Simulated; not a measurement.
# La3Sn7Ni2, a composed functional +U: a self-consistent calculation at fixed positions

Program: an electronic-structure code (development build), plane waves with its own PAW datasets. The cell is a known structure type with other elements put in, at an estimated volume. It was generated, and needn't be a real material.

## Input

Lengths are in Å, energies in eV and positions fractional. Keys for the starting density, mixing and convergence are left out.

```yaml
crystal:
  lattice:
    - [4.573009, 0.0, 0.0]
    - [2.286505, -13.748916, 0.0]
    - [0.0, 0.0, -4.582972]
  atoms:
    - { symbol: La, position: [0.1845, 0.631, 0.0] }
    - { symbol: La, position: [0.8155, 0.369, 0.0] }
    - { symbol: Sn, position: [0.0907, 0.8186, 0.5] }
    - { symbol: Sn, position: [0.9093, 0.1814, 0.5] }
    - { symbol: La, position: [0.5, 0.0, 0.5] }
    - { symbol: Sn, position: [0.0, 0.0, 0.0] }
    - { symbol: Sn, position: [0.2822, 0.4356, 0.5] }
    - { symbol: Sn, position: [0.7178, 0.5644, 0.5] }
    - { symbol: Sn, position: [0.4095, 0.181, 0.0] }
    - { symbol: Sn, position: [0.5905, 0.819, 0.0] }
    - { symbol: Ni, position: [0.3717, 0.2566, 0.5] }
    - { symbol: Ni, position: [0.6283, 0.7434, 0.5] }
kpoints:
  mp_grid: { grid: [4, 2, 4], shift: [0.5, 0.5, 0.5] }
magnetization:
  spin_polarized: false
scf:
  occupations: { method: cold, width: 0.0206 }
  lower_state_search: "off"
hamiltonian:
  pseudopotentials: { kind: paw }
  xc: { exchange: { rpw86: 0.33, b88: 0.67 }, correlation: pbesol }
  hubbard:
    projectors: all-electron-ortho-atomic
    sites: [{ species: Ni, l: d, u_eff: 4.99 }]
basis:
  ecutwfc: 420
```

## Result

- Free energy: -73052.9914 eV per cell, -6087.7493 eV per atom (its zero depends on the PAW datasets)
- Energy extrapolated to zero smearing: -73052.9906 eV per cell
- Valence electrons: 167
- k-points at the start of the run: 8
- Spin: not polarised

Electrons near each atom are the smooth valence density's integral over a sphere (radii in Å: La 1.40, Sn 1.40, Ni 1.38). The spheres may overlap, only waves up to 11 Å⁻¹ are summed, and the values aren't ionic charges.

| Atom | Electrons |
|---|---|
| La 1 | 8.20 |
| La 2 | 8.20 |
| Sn 3 | 12.39 |
| Sn 4 | 12.39 |
| La 5 | 8.30 |
| Sn 6 | 12.28 |
| Sn 7 | 12.43 |
| Sn 8 | 12.43 |
| Sn 9 | 12.39 |
| Sn 10 | 12.39 |
| Ni 11 | 17.99 |
| Ni 12 | 17.99 |

Eigenvalues of the Hubbard occupation matrices (for one spin):

- Ni 11 3d: 0.88 0.90 0.92 0.93 0.94
- Ni 12 3d: 0.88 0.90 0.92 0.93 0.94

Long-wave Fourier components of the smooth valence density, as its integral over the cell times exp(-iG·r), in electrons:

| h k l | d, Å | Re | Im |
|---|---|---|---|
| 0 1 0 | 13.749 | 6.14 | 0.00 |
| 0 2 0 | 6.875 | -29.1 | 0.00 |
| 0 3 0 | 4.583 | -16.8 | 0.00 |
| 0 0 1 | 4.583 | -36.0 | 0.00 |
| 1 1 0 | 4.511 | -17.0 | 0.00 |
| 1 0 0 | 4.511 | -17.0 | 0.00 |
| 0 1 1 | 4.348 | 15.9 | 0.00 |
| 0 1 -1 | 4.348 | 15.9 | 0.00 |
| 1 -1 0 | 4.092 | 27.4 | 0.00 |
| 1 2 0 | 4.092 | 27.4 | 0.00 |
| 0 2 1 | 3.813 | 20.1 | 0.00 |
| 0 2 -1 | 3.813 | 20.1 | 0.00 |
| 1 3 0 | 3.516 | 15.8 | 0.00 |
| 1 -2 0 | 3.516 | 15.8 | 0.00 |

This state isn't known to be the ground state.
